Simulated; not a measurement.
# Sm2Ni2Al8, PBE: a self-consistent calculation at fixed positions

Program: an electronic-structure code (development build), plane waves with its own PAW datasets. The cell is strained, with displaced atoms. It was generated, and needn't be a real material.

## Input

Lengths are in Å, energies in eV and positions fractional. Keys for the starting density, mixing and convergence are left out.

```yaml
crystal:
  lattice:
    - [3.988013, -0.000474, -0.000382]
    - [1.994908, -7.565975, 0.004691]
    - [0.000616, 0.004142, -6.432993]
  atoms:
    - { symbol: Sm, position: [0.340012, 0.229225, 0.749844] }
    - { symbol: Sm, position: [0.644658, 0.761711, 0.193865] }
    - { symbol: Ni, position: [0.740608, 0.566667, 0.762578] }
    - { symbol: Ni, position: [0.304885, 0.470467, 0.285225] }
    - { symbol: Al, position: [0.200104, 0.657403, 0.889202] }
    - { symbol: Al, position: [0.760207, 0.382725, 0.441275] }
    - { symbol: Al, position: [0.810695, 0.366324, 0.042912] }
    - { symbol: Al, position: [0.181911, 0.622748, 0.54405] }
    - { symbol: Al, position: [0.558535, 0.852482, 0.737137] }
    - { symbol: Al, position: [0.379238, 0.132961, 0.257375] }
    - { symbol: Al, position: [0.006564, 0.997067, 0.00258] }
    - { symbol: Al, position: [0.036765, 0.972725, 0.51361] }
kpoints:
  mp_grid: { grid: [5, 3, 3], shift: [0.5, 0.5, 0.0] }
magnetization:
  spin_polarized: false
scf:
  occupations: { method: fermi_dirac }
  lower_state_search: "off"
hamiltonian:
  pseudopotentials: { kind: paw }
  xc: pbe
basis:
  ecutwfc: 420
```

## Result

- Free energy: -32462.5624 eV per cell, -2705.2135 eV per atom (its zero depends on the PAW datasets)
- Energy extrapolated to zero smearing: -32461.8301 eV per cell
- Valence electrons: 92
- k-points at the start of the run: 23
- Spin: not polarised

Electrons near each atom are the smooth valence density's integral over a sphere (radii in Å: Sm 1.40, Ni 1.38, Al 1.40). The spheres may overlap, only waves up to 11 Å⁻¹ are summed, and the values aren't ionic charges.

| Atom | Electrons |
|---|---|
| Sm 1 | 13.87 |
| Sm 2 | 13.90 |
| Ni 3 | 18.31 |
| Ni 4 | 18.17 |
| Al 5 | 2.75 |
| Al 6 | 2.68 |
| Al 7 | 2.33 |
| Al 8 | 2.95 |
| Al 9 | 2.58 |
| Al 10 | 2.18 |
| Al 11 | 2.23 |
| Al 12 | 2.19 |

Long-wave Fourier components of the smooth valence density, as its integral over the cell times exp(-iG·r), in electrons:

| h k l | d, Å | Re | Im |
|---|---|---|---|
| 0 1 0 | 7.566 | -28.3 | 4.79 |
| 0 0 1 | 6.433 | 1.75 | 2.00 |
| 0 1 -1 | 4.904 | -6.71 | 3.62 |
| 0 1 1 | 4.898 | 12.9 | 6.33 |
| 1 1 0 | 3.857 | -19.0 | -1.25 |
| 1 0 0 | 3.856 | -16.6 | -0.42 |
| 0 2 0 | 3.783 | 4.73 | -6.48 |
| 1 0 1 | 3.308 | -12.8 | 11.3 |
| 1 1 -1 | 3.308 | -21.3 | 1.88 |
| 1 1 1 | 3.308 | 14.1 | -14.5 |
| 1 0 -1 | 3.307 | 11.2 | 2.64 |
| 0 2 -1 | 3.263 | -24.8 | 2.60 |
| 0 2 1 | 3.259 | 13.2 | -5.62 |
| 0 0 2 | 3.216 | -41.2 | 2.53 |

This state isn't known to be the ground state.
